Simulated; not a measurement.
# B2O6Os2, r2SCAN with spin-orbit coupling: a self-consistent calculation at fixed positions

Program: an electronic-structure code (development build), plane waves with its own PAW datasets. The cell is a known structure type with other elements put in, then strained and with its atoms displaced. It was generated, and needn't be a real material.

## Input

Lengths are in Å, energies in eV and positions fractional. Keys for the starting density, mixing and convergence are left out.

```yaml
crystal:
  lattice:
    - [2.399201, 3.929419, 0.028554]
    - [-2.234703, 3.834446, 0.002921]
    - [-0.028077, -2.568987, 4.763093]
  atoms:
    - { symbol: B, position: [0.234796, 0.257247, 0.727794] }
    - { symbol: B, position: [0.728672, 0.749138, 0.238139] }
    - { symbol: O, position: [0.974177, 0.236457, 0.768196] }
    - { symbol: O, position: [0.558391, 0.940256, 0.733307] }
    - { symbol: O, position: [0.237075, 0.533366, 0.735966] }
    - { symbol: O, position: [0.082144, 0.758339, 0.248493] }
    - { symbol: O, position: [0.457354, 0.075665, 0.249599] }
    - { symbol: O, position: [0.750328, 0.450476, 0.270925] }
    - { symbol: Os, position: [0.014012, 0.969359, 0.989823] }
    - { symbol: Os, position: [0.496451, 0.517217, 0.501597] }
kpoints:
  mp_grid: { grid: [5, 5, 4], shift: [0.0, 0.5, 0.0] }
magnetization:
  noncollinear: true
  spin_orbit: true
scf:
  occupations: { method: methfessel_paxton, width: 0.2398 }
hamiltonian:
  pseudopotentials: { kind: paw_fr }
  xc: r2scan
basis:
  ecutwfc: 500
```

## Result

- Free energy: -26466.3495 eV per cell, -2646.6349 eV per atom (its zero depends on the PAW datasets)
- Energy extrapolated to zero smearing: -26466.3544 eV per cell
- Valence electrons: 74
- k-points at the start of the run: 51
- Spin: spinor wavefunctions, with every site's spin moment under 0.01 μB

Electrons near each atom are the smooth valence density's integral over a sphere (radii in Å: B 1.15, O 0.95, Os 1.40). The spheres may overlap, only waves up to 11 Å⁻¹ are summed, and the values aren't ionic charges.

| Atom | Electrons |
|---|---|
| B 1 | 5.89 |
| B 2 | 4.59 |
| O 3 | 6.04 |
| O 4 | 5.99 |
| O 5 | 6.20 |
| O 6 | 5.96 |
| O 7 | 6.00 |
| O 8 | 6.03 |
| Os 9 | 15.72 |
| Os 10 | 15.89 |

Long-wave Fourier components of the smooth valence density, as its integral over the cell times exp(-iG·r), in electrons:

| h k l | d, Å | Re | Im |
|---|---|---|---|
| 0 0 1 | 4.773 | -1.21 | 0.93 |
| 1 0 0 | 3.912 | 0.09 | -2.46 |
| 0 1 0 | 3.763 | -0.09 | 2.28 |
| 1 1 -1 | 3.737 | 0.24 | 3.39 |
| 1 0 -1 | 3.506 | 15.2 | -2.72 |
| 0 1 -1 | 3.436 | 14.9 | -0.11 |
| 1 1 0 | 3.422 | 13.8 | 0.47 |
| 1 0 1 | 2.701 | 22.0 | 0.99 |
| 0 1 1 | 2.632 | 20.6 | 0.82 |
| 1 1 -2 | 2.621 | 17.9 | -2.73 |
| 0 0 2 | 2.387 | -9.68 | 0.75 |
| 1 0 -2 | 2.324 | 1.34 | -2.16 |
| 0 1 -2 | 2.315 | -1.54 | 2.61 |
| 1 -1 0 | 2.315 | 4.79 | -0.27 |

This state isn't known to be the ground state.
